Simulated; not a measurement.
# ScMn4Al8, PBE: a self-consistent calculation at fixed positions

Program: an electronic-structure code (development build), plane waves with its own PAW datasets. The cell is disordered. It was generated, and needn't be a real material.

## Input

Lengths are in Å, energies in eV and positions fractional. Keys for the starting density, mixing and convergence are left out.

```yaml
crystal:
  lattice:
    - [5.208229, -0.244028, -0.565241]
    - [0.78182, 6.804554, 0.477147]
    - [-1.044727, 1.644133, 5.728679]
  atoms:
    - { symbol: Sc, position: [0.653731, 0.96216, 0.866829] }
    - { symbol: Mn, position: [0.491235, 0.272857, 0.167431] }
    - { symbol: Mn, position: [0.865738, 0.966161, 0.320652] }
    - { symbol: Mn, position: [0.241968, 0.448939, 0.676637] }
    - { symbol: Mn, position: [0.594517, 0.7335, 0.528991] }
    - { symbol: Al, position: [0.003396, 0.109845, 0.64315] }
    - { symbol: Al, position: [0.156172, 0.02944, 0.059072] }
    - { symbol: Al, position: [0.360906, 0.691272, 0.143726] }
    - { symbol: Al, position: [0.880429, 0.620633, 0.284638] }
    - { symbol: Al, position: [0.623653, 0.347706, 0.558068] }
    - { symbol: Al, position: [0.300073, 0.060432, 0.443544] }
    - { symbol: Al, position: [0.603525, 0.573943, 0.93432] }
    - { symbol: Al, position: [0.002117, 0.381447, 0.97976] }
kpoints:
  mp_grid: { grid: [4, 3, 4], shift: [0.5, 0.0, 0.0] }
magnetization:
  spin_polarized: false
scf:
  occupations: { method: fermi_dirac }
  lower_state_search: "off"
hamiltonian:
  pseudopotentials: { kind: paw }
  xc: pbe
basis:
  ecutwfc: 420
```

## Result

- Free energy: -22022.9433 eV per cell, -1694.0726 eV per atom (its zero depends on the PAW datasets)
- Energy extrapolated to zero smearing: -22022.7148 eV per cell
- Valence electrons: 95
- k-points at the start of the run: 24
- Spin: not polarised

Electrons near each atom are the smooth valence density's integral over a sphere (radii in Å: Sc 1.40, Mn 1.40, Al 1.40). The spheres may overlap, only waves up to 11 Å⁻¹ are summed, and the values aren't ionic charges.

| Atom | Electrons |
|---|---|
| Sc 1 | 9.92 |
| Mn 2 | 14.82 |
| Mn 3 | 14.78 |
| Mn 4 | 14.53 |
| Mn 5 | 14.71 |
| Al 6 | 2.65 |
| Al 7 | 2.81 |
| Al 8 | 2.44 |
| Al 9 | 2.49 |
| Al 10 | 2.50 |
| Al 11 | 2.77 |
| Al 12 | 2.98 |
| Al 13 | 2.40 |

Long-wave Fourier components of the smooth valence density, as its integral over the cell times exp(-iG·r), in electrons:

| h k l | d, Å | Re | Im |
|---|---|---|---|
| 0 1 0 | 6.426 | 5.00 | -0.44 |
| 0 0 1 | 5.436 | -10.6 | -4.01 |
| 0 1 1 | 5.120 | -2.14 | -29.0 |
| 1 0 0 | 4.957 | -18.0 | 9.47 |
| 1 0 -1 | 4.443 | -13.5 | -0.54 |
| 1 1 0 | 4.280 | -7.57 | 23.5 |
| 1 -1 -1 | 3.913 | 8.91 | -8.30 |
| 1 -1 0 | 3.645 | 21.0 | 20.7 |
| 0 1 -1 | 3.582 | 9.72 | -0.48 |
| 1 1 -1 | 3.442 | -5.87 | 21.5 |
| 0 2 1 | 3.317 | -0.26 | 11.8 |
| 1 1 1 | 3.290 | 8.98 | -4.84 |
| 0 2 0 | 3.213 | 4.54 | 13.1 |
| 1 0 1 | 3.187 | 8.44 | -2.54 |

This state isn't known to be the ground state.
